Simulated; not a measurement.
# Ag2K2F8, a composed functional: a self-consistent calculation at fixed positions

Program: an electronic-structure code (development build), plane waves with its own PAW datasets. The cell is a slab in vacuum. It was generated, and needn't be a real material.

## Input

Lengths are in Å, energies in eV and positions fractional. Keys for the starting density, mixing and convergence are left out.

```yaml
crystal:
  lattice:
    - [6.055713, 0.0, 0.0]
    - [2.977425, 6.466369, 0.0]
    - [0.0, 0.0, 17.14686]
  atoms:
    - { symbol: Ag, position: [0.854884, 0.295156, 0.196476] }
    - { symbol: Ag, position: [0.495357, 0.044521, 0.048007] }
    - { symbol: K, position: [0.203139, 0.680892, 0.119728] }
    - { symbol: K, position: [0.542685, 0.918474, 0.27851] }
    - { symbol: F, position: [0.052298, 0.172533, 0.284691] }
    - { symbol: F, position: [0.390932, 0.937033, 0.122782] }
    - { symbol: F, position: [0.829069, 0.037557, 0.179484] }
    - { symbol: F, position: [0.750591, 0.78801, 0.027001] }
    - { symbol: F, position: [0.418281, 0.610183, 0.267856] }
    - { symbol: F, position: [0.620686, 0.385625, 0.104266] }
    - { symbol: F, position: [0.20532, 0.278618, 0.043548] }
    - { symbol: F, position: [0.936067, 0.52203, 0.207778] }
kpoints:
  mp_grid: { grid: [3, 3, 1], shift: [0.5, 0.0, 0.0] }
magnetization:
  spin_polarized: false
scf:
  occupations: { method: fermi_dirac, width: 0.0828 }
  lower_state_search: "off"
hamiltonian:
  pseudopotentials: { kind: paw }
  xc: { exchange: { rpw86: 0.23, pbe: 0.77 }, correlation: pbe }
basis:
  ecutwfc: 420
```

## Result

- Free energy: -24760.5917 eV per cell, -2063.3826 eV per atom (its zero depends on the PAW datasets)
- Energy extrapolated to zero smearing: -24760.5220 eV per cell
- Valence electrons: 112
- k-points at the start of the run: 5
- Spin: not polarised

Electrons near each atom are the smooth valence density's integral over a sphere (radii in Å: Ag 1.40, K 1.40, F 0.96). The spheres may overlap, only waves up to 11 Å⁻¹ are summed, and the values aren't ionic charges.

| Atom | Electrons |
|---|---|
| Ag 1 | 18.50 |
| Ag 2 | 18.91 |
| K 3 | 7.83 |
| K 4 | 7.80 |
| F 5 | 6.65 |
| F 6 | 6.77 |
| F 7 | 6.67 |
| F 8 | 6.67 |
| F 9 | 6.56 |
| F 10 | 6.62 |
| F 11 | 6.68 |
| F 12 | 6.67 |

Long-wave Fourier components of the smooth valence density, as its integral over the cell times exp(-iG·r), in electrons:

| h k l | d, Å | Re | Im |
|---|---|---|---|
| 0 0 1 | 17.147 | 55.4 | -76.7 |
| 0 0 2 | 8.573 | -15.4 | -50.1 |
| 0 1 0 | 6.466 | 13.9 | -14.5 |
| 0 1 1 | 6.050 | 0.18 | -9.53 |
| 0 1 -1 | 6.050 | 23.9 | -3.59 |
| 0 0 3 | 5.716 | -6.28 | -4.79 |
| 1 0 0 | 5.501 | -9.37 | 11.0 |
| 1 1 0 | 5.468 | -11.5 | -15.8 |
| 1 0 1 | 5.238 | -2.09 | 1.29 |
| 1 0 -1 | 5.238 | -23.3 | 5.81 |
| 1 1 1 | 5.209 | -35.3 | -2.70 |
| 1 1 -1 | 5.209 | 1.30 | 8.56 |
| 0 1 2 | 5.163 | 4.27 | 2.72 |
| 0 1 -2 | 5.163 | 22.3 | 9.87 |

This state isn't known to be the ground state.
